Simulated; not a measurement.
# Pd4Bi8, PBE: a self-consistent calculation at fixed positions

Program: an electronic-structure code (development build), plane waves with its own PAW datasets. The cell is a known structure type with other elements put in, then strained and with its atoms displaced. It was generated, and needn't be a real material.

## Input

Lengths are in Å, energies in eV and positions fractional. Keys for the starting density, mixing and convergence are left out.

```yaml
crystal:
  lattice:
    - [6.713453, 0.037052, 0.019316]
    - [0.037052, 6.654901, -0.04102]
    - [0.019316, -0.04102, 6.658956]
  atoms:
    - { symbol: Pd, position: [0.993854, 0.995775, 0.993942] }
    - { symbol: Pd, position: [0.49909, 0.013559, 0.48479] }
    - { symbol: Pd, position: [0.502319, 0.502979, 0.004432] }
    - { symbol: Pd, position: [0.011142, 0.511093, 0.490941] }
    - { symbol: Bi, position: [0.372484, 0.386673, 0.379277] }
    - { symbol: Bi, position: [0.127934, 0.619664, 0.888678] }
    - { symbol: Bi, position: [0.891613, 0.129512, 0.622983] }
    - { symbol: Bi, position: [0.608728, 0.877949, 0.126433] }
    - { symbol: Bi, position: [0.625707, 0.614483, 0.606566] }
    - { symbol: Bi, position: [0.882324, 0.374483, 0.102448] }
    - { symbol: Bi, position: [0.122569, 0.880405, 0.392405] }
    - { symbol: Bi, position: [0.390755, 0.107939, 0.869676] }
kpoints:
  mp_grid: { grid: [3, 3, 3], shift: [0.5, 0.5, 0.5] }
magnetization:
  spin_polarized: false
scf:
  occupations: { method: fermi_dirac }
  lower_state_search: "off"
hamiltonian:
  pseudopotentials: { kind: paw }
  xc: pbe
basis:
  ecutwfc: 420
```

## Result

- Free energy: -127064.3026 eV per cell, -10588.6919 eV per atom (its zero depends on the PAW datasets)
- Energy extrapolated to zero smearing: -127064.2462 eV per cell
- Valence electrons: 192
- k-points at the start of the run: 14
- Spin: not polarised

Electrons near each atom are the smooth valence density's integral over a sphere (radii in Å: Pd 1.40, Bi 1.40). The spheres may overlap, only waves up to 11 Å⁻¹ are summed, and the values aren't ionic charges.

| Atom | Electrons |
|---|---|
| Pd 1 | 17.37 |
| Pd 2 | 17.42 |
| Pd 3 | 17.38 |
| Pd 4 | 17.42 |
| Bi 5 | 12.97 |
| Bi 6 | 12.94 |
| Bi 7 | 12.94 |
| Bi 8 | 12.97 |
| Bi 9 | 12.90 |
| Bi 10 | 12.94 |
| Bi 11 | 12.95 |
| Bi 12 | 12.92 |

Long-wave Fourier components of the smooth valence density, as its integral over the cell times exp(-iG·r), in electrons:

| h k l | d, Å | Re | Im |
|---|---|---|---|
| 1 0 0 | 6.713 | -0.33 | -1.95 |
| 0 0 1 | 6.659 | -0.64 | -1.49 |
| 0 1 0 | 6.654 | -0.39 | 0.51 |
| 1 1 0 | 4.753 | 0.77 | 1.05 |
| 1 0 1 | 4.741 | -0.52 | 5.53 |
| 0 1 -1 | 4.736 | -1.80 | -0.91 |
| 1 0 -1 | 4.714 | 0.28 | -0.45 |
| 1 -1 0 | 4.700 | -2.20 | 0.37 |
| 0 1 1 | 4.678 | 1.71 | 1.79 |
| 1 1 -1 | 3.877 | 23.8 | -4.71 |
| 1 -1 1 | 3.863 | 23.2 | 3.80 |
| 1 1 1 | 3.860 | 25.9 | 0.94 |
| 1 -1 -1 | 3.817 | 19.4 | 2.30 |
| 2 0 0 | 3.357 | 56.2 | -1.22 |

This state isn't known to be the ground state.
